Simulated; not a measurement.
# Ni4Ta2, a composed functional: a self-consistent calculation at fixed positions

Program: an electronic-structure code (development build), plane waves with its own PAW datasets. The cell is strained, with displaced atoms. It was generated, and needn't be a real material.

## Input

Lengths are in Å, energies in eV and positions fractional. Keys for the starting density, mixing and convergence are left out.

```yaml
crystal:
  lattice:
    - [-0.000944, 6.326435, 0.001681]
    - [3.179355, -0.000472, 0.014525]
    - [1.571171, 1.580316, -3.979831]
  atoms:
    - { symbol: Ni, position: [0.197596, 0.329967, 0.341945], spin: 2.0 }
    - { symbol: Ni, position: [0.67256, 0.351185, 0.321405], spin: 2.0 }
    - { symbol: Ni, position: [0.332035, 0.611824, 0.687148], spin: 2.0 }
    - { symbol: Ni, position: [0.871478, 0.70056, 0.665991], spin: 2.0 }
    - { symbol: Ta, position: [0.035668, 0.042015, 0.986039], spin: 0.0 }
    - { symbol: Ta, position: [0.535911, 0.056081, 0.949377], spin: 0.0 }
kpoints:
  mp_grid: { grid: [2, 4, 3], shift: [0, 0, 0] }
magnetization:
  spin_polarized: true
scf:
  occupations: { method: fermi_dirac, width: 0.137 }
hamiltonian:
  pseudopotentials: { kind: paw }
  xc: { exchange: pbe, correlation: pbe, exx: { coeff: 0.281 } }
basis:
  ecutwfc: 420
```

## Result

The hybrid ran on the mesh above. Its free energy and density were then corrected to a 3×6×5 mesh, by adding the change that a PBE run showed between the two meshes.

- Free energy: -43211.8156 eV per cell, -7201.9693 eV per atom (its zero depends on the PAW datasets)
- Valence electrons: 98
- k-points at the start of the run: 14
- Spin: collinear, with every site's spin moment under 0.01 μB

Electrons near each atom are the smooth valence density's integral over a sphere (radii in Å: Ni 1.38, Ta 1.40). The spheres may overlap, only waves up to 11 Å⁻¹ are summed, and the values aren't ionic charges.

| Atom | Electrons |
|---|---|
| Ni 1 | 18.04 |
| Ni 2 | 17.93 |
| Ni 3 | 18.27 |
| Ni 4 | 18.07 |
| Ta 5 | 11.27 |
| Ta 6 | 11.19 |

Long-wave Fourier components of the smooth valence density, as the integral over the cell of the density times exp(-iG·r), in electrons:

| h k l | d, Å | Re | Im |
|---|---|---|---|
| 1 0 0 | 5.882 | 0.91 | -3.48 |
| 1 0 1 | 4.069 | 0.72 | 4.12 |
| 0 0 1 | 3.987 | -11.9 | 4.16 |
| 0 1 0 | 2.963 | -17.2 | -5.06 |
| 0 1 1 | 2.944 | -13.4 | -0.36 |
| 2 0 0 | 2.941 | -14.7 | 0.15 |
| 2 0 1 | 2.940 | -15.3 | 3.99 |
| 1 0 -1 | 2.849 | -3.62 | -1.30 |
| 1 -1 0 | 2.801 | 7.13 | -1.28 |
| 1 1 1 | 2.792 | -6.69 | -5.55 |
| 1 1 0 | 2.514 | 0.72 | 10.4 |
| 1 -1 -1 | 2.498 | -0.01 | 0.50 |
| 2 -1 0 | 2.243 | 52.2 | -12.1 |
| 2 1 1 | 2.242 | 49.0 | -15.0 |

This state isn't known to be the ground state.
